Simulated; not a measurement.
# La2Cu2Si2, a composed functional: a self-consistent calculation at fixed positions

Program: an electronic-structure code (development build), plane waves with its own PAW datasets. The cell is strained, with displaced atoms. It was generated, and needn't be a real material.

## Input

Lengths are in Å, energies in eV and positions fractional. Keys for the starting density, mixing and convergence are left out.

```yaml
crystal:
  lattice:
    - [4.404072, -0.050364, -0.137266]
    - [-2.245653, 3.706347, 0.020311]
    - [-0.26243, -0.106676, 8.192179]
  atoms:
    - { symbol: La, position: [0.950102, 0.003832, 0.021737] }
    - { symbol: La, position: [0.918702, 0.98477, 0.486564] }
    - { symbol: Cu, position: [0.322895, 0.640774, 0.251387] }
    - { symbol: Cu, position: [0.687706, 0.339539, 0.740785] }
    - { symbol: Si, position: [0.350345, 0.668787, 0.745823] }
    - { symbol: Si, position: [0.669614, 0.319982, 0.266831] }
kpoints:
  mp_grid: { grid: [3, 3, 1], shift: [0, 0, 0] }
magnetization:
  spin_polarized: false
scf:
  occupations: { method: fermi_dirac }
hamiltonian:
  pseudopotentials: { kind: paw }
  xc: { preset: r2scan0, exx: 0.268 }
basis:
  ecutwfc: 500
```

## Result

The hybrid ran on the mesh above. Its free energy and density were then corrected to a 5×5×3 mesh, by adding the change that an r2SCAN run showed between the two meshes.

- Free energy: -27068.0641 eV per cell, -4511.3440 eV per atom (its zero depends on the PAW datasets)
- Valence electrons: 68
- k-points at the start of the run: 5
- Spin: not polarised

Electrons near each atom are the smooth valence density's integral over a sphere (radii in Å: La 1.40, Cu 1.40, Si 1.40). The spheres may overlap, only waves up to 11 Å⁻¹ are summed, and the values aren't ionic charges.

| Atom | Electrons |
|---|---|
| La 1 | 8.12 |
| La 2 | 8.18 |
| Cu 3 | 18.73 |
| Cu 4 | 18.59 |
| Si 5 | 3.30 |
| Si 6 | 3.49 |

Long-wave Fourier components of the smooth valence density, as the integral over the cell of the density times exp(-iG·r), in electrons:

| h k l | d, Å | Re | Im |
|---|---|---|---|
| 0 0 1 | 8.178 | -1.75 | -2.04 |
| 0 0 2 | 4.089 | -25.0 | -1.88 |
| 1 -1 0 | 3.816 | -7.52 | 5.84 |
| 1 0 0 | 3.734 | -5.23 | 5.02 |
| 0 1 0 | 3.679 | -9.52 | -0.84 |
| 1 -1 -1 | 3.514 | -23.6 | 3.63 |
| 1 0 -1 | 3.487 | 25.9 | -1.53 |
| 1 -1 1 | 3.405 | 25.1 | -2.87 |
| 0 1 -1 | 3.390 | -21.5 | -0.21 |
| 0 1 1 | 3.322 | 22.7 | 0.67 |
| 1 0 1 | 3.313 | -24.2 | -1.81 |
| 1 0 -2 | 2.856 | 17.6 | 2.30 |
| 1 -1 -2 | 2.849 | 22.8 | 0.61 |
| 0 1 -2 | 2.773 | 25.2 | 0.92 |

This state isn't known to be the ground state.
